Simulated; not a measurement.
# Au4Pb2C4, PBE with spin-orbit coupling: a self-consistent calculation at fixed positions

Program: an electronic-structure code (development build), plane waves with its own PAW datasets. The cell is a known structure type with other elements put in, at an estimated volume. It was generated, and needn't be a real material.

## Input

Lengths are in Å, energies in eV and positions fractional. Keys for the starting density, mixing and convergence are left out.

```yaml
crystal:
  lattice:
    - [2.960025, 0.0, 0.0]
    - [1.480013, -5.200211, 0.0]
    - [0.0, 0.0, -10.260396]
  atoms:
    - { symbol: Au, position: [0.22403, 0.55194, 0.75] }
    - { symbol: Au, position: [0.77597, 0.44806, 0.25] }
    - { symbol: Au, position: [0.0, 0.0, 0.0] }
    - { symbol: Au, position: [0.0, 0.0, 0.5] }
    - { symbol: Pb, position: [0.47665, 0.0467, 0.75] }
    - { symbol: Pb, position: [0.52335, 0.9533, 0.25] }
    - { symbol: C, position: [0.20138, 0.59724, 0.95605] }
    - { symbol: C, position: [0.79862, 0.40276, 0.45605] }
    - { symbol: C, position: [0.79862, 0.40276, 0.04395] }
    - { symbol: C, position: [0.20138, 0.59724, 0.54395] }
kpoints:
  mp_grid: { grid: [6, 4, 2], shift: [0.5, 0.0, 0.5] }
magnetization:
  noncollinear: true
  spin_orbit: true
scf:
  occupations: { method: fermi_dirac }
hamiltonian:
  pseudopotentials: { kind: paw_fr }
  xc: pbe
basis:
  ecutwfc: 420
```

## Result

- Free energy: -77628.1560 eV per cell, -7762.8156 eV per atom (its zero depends on the PAW datasets)
- Energy extrapolated to zero smearing: -77628.0766 eV per cell
- Valence electrons: 120
- k-points at the start of the run: 12
- Spin: spinor wavefunctions, with every site's spin moment under 0.01 μB

Electrons near each atom are the smooth valence density's integral over a sphere (radii in Å: Au 1.40, Pb 1.40, C 1.06). The spheres may overlap, only waves up to 11 Å⁻¹ are summed, and the values aren't ionic charges.

| Atom | Electrons |
|---|---|
| Au 1 | 18.09 |
| Au 2 | 18.09 |
| Au 3 | 18.02 |
| Au 4 | 18.02 |
| Pb 5 | 12.19 |
| Pb 6 | 12.19 |
| C 7 | 3.48 |
| C 8 | 3.48 |
| C 9 | 3.48 |
| C 10 | 3.48 |

Long-wave Fourier components of the smooth valence density, as its integral over the cell times exp(-iG·r), in electrons:

| h k l | d, Å | Re | Im |
|---|---|---|---|
| 0 1 0 | 5.200 | 11.7 | 0.00 |
| 0 0 2 | 5.130 | -10.6 | 0.00 |
| 0 1 1 | 4.638 | -5.73 | 0.00 |
| 0 1 -1 | 4.638 | 5.73 | 0.00 |
| 0 1 2 | 3.652 | 28.0 | 0.00 |
| 0 1 -2 | 3.652 | 28.0 | 0.00 |
| 0 1 3 | 2.857 | -0.53 | 0.00 |
| 0 1 -3 | 2.857 | 0.53 | 0.00 |
| 1 0 0 | 2.847 | 14.4 | 0.00 |
| 1 1 0 | 2.847 | 14.4 | 0.00 |
| 1 0 1 | 2.743 | 25.2 | 0.00 |
| 1 0 -1 | 2.743 | -25.2 | 0.00 |
| 1 1 1 | 2.743 | -25.2 | 0.00 |
| 1 1 -1 | 2.743 | 25.2 | 0.00 |

This state isn't known to be the ground state.
